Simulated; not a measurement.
# CaS, a composed functional: a self-consistent calculation at fixed positions

Program: an electronic-structure code (development build), plane waves with its own PAW datasets. The cell is a known structure type with other elements put in, then strained and with its atoms displaced. It was generated, and needn't be a real material.

## Input

Lengths are in Å, energies in eV and positions fractional. Keys for the starting density, mixing and convergence are left out.

```yaml
crystal:
  lattice:
    - [0.021232, 2.820039, 2.794244]
    - [2.847458, 0.001912, 2.813563]
    - [2.841335, 2.833236, 0.008035]
  atoms:
    - { symbol: Ca, position: [0.935766, 0.990115, 0.090212] }
    - { symbol: S, position: [0.450993, 0.521464, 0.448787] }
kpoints:
  mp_grid: { grid: [6, 6, 6], shift: [0.5, 0.5, 0.5] }
magnetization:
  spin_polarized: false
scf:
  occupations: { method: fermi_dirac }
  lower_state_search: "off"
hamiltonian:
  pseudopotentials: { kind: paw }
  xc:
    exchange: { pbe: { weight: 1.0, kappa: 1.126, mu: 0.2197 } }
    correlation: pbesol
basis:
  ecutwfc: 420
```

## Result

- Free energy: -2733.4313 eV per cell, -1366.7156 eV per atom (its zero depends on the PAW datasets)
- Energy extrapolated to zero smearing: -2733.4313 eV per cell
- Valence electrons: 16
- k-points at the start of the run: 108
- Spin: not polarised

Electrons near each atom are the smooth valence density's integral over a sphere (radii in Å: Ca 1.40, S 1.32). The spheres may overlap, only waves up to 11 Å⁻¹ are summed, and the values aren't ionic charges.

| Atom | Electrons |
|---|---|
| Ca 1 | 8.61 |
| S 2 | 5.49 |

Long-wave Fourier components of the smooth valence density, as its integral over the cell times exp(-iG·r), in electrons:

| h k l | d, Å | Re | Im |
|---|---|---|---|
| 1 1 1 | 3.268 | 3.25 | -2.13 |
| 0 1 0 | 3.265 | 2.91 | 0.81 |
| 0 0 1 | 3.255 | 2.13 | -4.27 |
| 1 0 0 | 3.235 | 2.56 | 1.42 |
| 0 1 1 | 2.834 | 7.12 | -2.12 |
| 1 0 1 | 2.826 | 7.24 | 0.60 |
| 1 1 0 | 2.800 | 7.13 | 2.80 |
| 1 1 2 | 2.006 | 3.37 | -1.65 |
| 1 2 1 | 2.001 | 4.32 | 0.14 |
| 1 -1 0 | 1.996 | 4.04 | 1.52 |
| 0 1 -1 | 1.993 | 3.57 | 1.75 |
| 2 1 1 | 1.985 | 3.90 | 1.60 |
| 1 0 -1 | 1.982 | 2.75 | 2.91 |
| 1 2 2 | 1.713 | 2.11 | -1.73 |

This state isn't known to be the ground state.
